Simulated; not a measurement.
# In4As4Ca2, PBE: a self-consistent calculation at fixed positions

Program: an electronic-structure code (development build), plane waves with its own PAW datasets. The cell is strained, with displaced atoms. It was generated, and needn't be a real material.

## Input

Lengths are in Å, energies in eV and positions fractional. Keys for the starting density, mixing and convergence are left out.

```yaml
crystal:
  lattice:
    - [4.164995, 0.009685, -0.015704]
    - [-2.07411, 3.617889, 0.065531]
    - [-0.067104, 0.284603, 17.775905]
  atoms:
    - { symbol: In, position: [0.316206, 0.647875, 0.170138] }
    - { symbol: In, position: [0.665281, 0.33301, 0.673832] }
    - { symbol: In, position: [0.336488, 0.690394, 0.333993] }
    - { symbol: In, position: [0.659473, 0.346027, 0.829455] }
    - { symbol: As, position: [0.313867, 0.653788, 0.608508] }
    - { symbol: As, position: [0.645701, 0.307168, 0.105684] }
    - { symbol: As, position: [0.314808, 0.655975, 0.897172] }
    - { symbol: As, position: [0.67106, 0.338227, 0.404658] }
    - { symbol: Ca, position: [0.010793, 0.994833, 0.00419] }
    - { symbol: Ca, position: [0.031226, 0.037926, 0.504022] }
kpoints:
  mp_grid: { grid: [5, 5, 1], shift: [0.5, 0.0, 0.0] }
magnetization:
  spin_polarized: false
scf:
  occupations: { method: fermi_dirac }
  lower_state_search: "off"
hamiltonian:
  pseudopotentials: { kind: paw }
  xc: pbe
basis:
  ecutwfc: 420
```

## Result

- Free energy: -45455.4118 eV per cell, -4545.5412 eV per atom (its zero depends on the PAW datasets)
- Energy extrapolated to zero smearing: -45455.4031 eV per cell
- Valence electrons: 132
- k-points at the start of the run: 13
- Spin: not polarised

Electrons near each atom are the smooth valence density's integral over a sphere (radii in Å: In 1.40, As 1.40, Ca 1.40). The spheres may overlap, only waves up to 11 Å⁻¹ are summed, and the values aren't ionic charges.

| Atom | Electrons |
|---|---|
| In 1 | 11.49 |
| In 2 | 11.51 |
| In 3 | 11.44 |
| In 4 | 11.49 |
| As 5 | 14.19 |
| As 6 | 14.20 |
| As 7 | 14.15 |
| As 8 | 14.16 |
| Ca 9 | 8.43 |
| Ca 10 | 8.45 |

Long-wave Fourier components of the smooth valence density, as its integral over the cell times exp(-iG·r), in electrons:

| h k l | d, Å | Re | Im |
|---|---|---|---|
| 0 0 1 | 17.769 | -0.30 | 1.09 |
| 0 0 2 | 8.884 | 7.79 | -1.12 |
| 0 0 3 | 5.923 | -1.21 | -2.57 |
| 0 0 4 | 4.442 | -43.6 | 3.45 |
| 0 1 0 | 3.621 | -27.8 | -2.51 |
| 1 0 0 | 3.618 | -25.7 | -4.19 |
| 1 -1 0 | 3.603 | -28.3 | -1.82 |
| 0 1 1 | 3.571 | 3.32 | -1.98 |
| 0 0 5 | 3.554 | -0.04 | -2.32 |
| 1 0 1 | 3.552 | -3.17 | 0.17 |
| 1 -1 -1 | 3.547 | -2.44 | -1.25 |
| 1 0 -1 | 3.539 | 1.84 | -1.27 |
| 0 1 -1 | 3.526 | -1.98 | 3.78 |
| 1 -1 1 | 3.516 | 3.77 | 0.45 |

This state isn't known to be the ground state.
